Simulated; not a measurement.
# RuHfF6, a composed functional: a self-consistent calculation at fixed positions

Program: an electronic-structure code (development build), plane waves with its own PAW datasets. The cell is a known structure type with other elements put in, at an estimated volume. It was generated, and needn't be a real material.

## Input

Lengths are in Å, energies in eV and positions fractional. Keys for the starting density, mixing and convergence are left out.

```yaml
crystal:
  lattice:
    - [0.0, 4.057282, 4.057282]
    - [4.057282, 0.0, 4.057282]
    - [4.057282, 4.057282, 0.0]
  atoms:
    - { symbol: Ru, position: [0.0, 0.0, 0.0] }
    - { symbol: Hf, position: [0.5, 0.5, 0.5] }
    - { symbol: F, position: [0.748, 0.252, 0.252] }
    - { symbol: F, position: [0.252, 0.748, 0.252] }
    - { symbol: F, position: [0.252, 0.748, 0.748] }
    - { symbol: F, position: [0.748, 0.252, 0.748] }
    - { symbol: F, position: [0.252, 0.252, 0.748] }
    - { symbol: F, position: [0.748, 0.748, 0.252] }
kpoints:
  mp_grid: { grid: [4, 4, 4], shift: [0.0, 0.0, 0.0] }
magnetization:
  spin_polarized: false
scf:
  occupations: { method: fermi_dirac }
  lower_state_search: "off"
hamiltonian:
  pseudopotentials: { kind: paw }
  xc: { exchange: { b88: 0.13, rpbe: 0.87 }, correlation: lyp }
basis:
  ecutwfc: 420
```

## Result

- Free energy: -26483.7406 eV per cell, -3310.4676 eV per atom (its zero depends on the PAW datasets)
- Energy extrapolated to zero smearing: -26483.7402 eV per cell
- Valence electrons: 84
- k-points at the start of the run: 8
- Spin: not polarised

Electrons near each atom are the smooth valence density's integral over a sphere (radii in Å: Ru 1.40, Hf 1.40, F 0.96). The spheres may overlap, only waves up to 11 Å⁻¹ are summed, and the values aren't ionic charges.

| Atom | Electrons |
|---|---|
| Ru 1 | 15.22 |
| Hf 2 | 24.39 |
| F 3 | 6.77 |
| F 4 | 6.77 |
| F 5 | 6.77 |
| F 6 | 6.77 |
| F 7 | 6.77 |
| F 8 | 6.77 |

Long-wave Fourier components of the smooth valence density, as its integral over the cell times exp(-iG·r), in electrons:

| h k l | d, Å | Re | Im |
|---|---|---|---|
| 0 0 1 | 4.685 | -9.06 | 0.00 |
| 0 1 0 | 4.685 | -9.06 | 0.00 |
| 1 0 0 | 4.685 | -9.06 | 0.00 |
| 1 1 1 | 4.685 | -9.06 | 0.00 |
| 0 1 1 | 4.057 | 44.2 | 0.00 |
| 1 0 1 | 4.057 | 44.2 | 0.00 |
| 1 1 0 | 4.057 | 44.2 | 0.00 |
| 0 1 -1 | 2.869 | 15.3 | 0.00 |
| 1 0 -1 | 2.869 | 15.3 | 0.00 |
| 1 1 2 | 2.869 | 15.3 | 0.00 |
| 1 2 1 | 2.869 | 15.3 | 0.00 |
| 1 -1 0 | 2.869 | 15.3 | 0.00 |
| 2 1 1 | 2.869 | 15.3 | 0.00 |
| 0 1 2 | 2.447 | -6.99 | 0.00 |

This state isn't known to be the ground state.
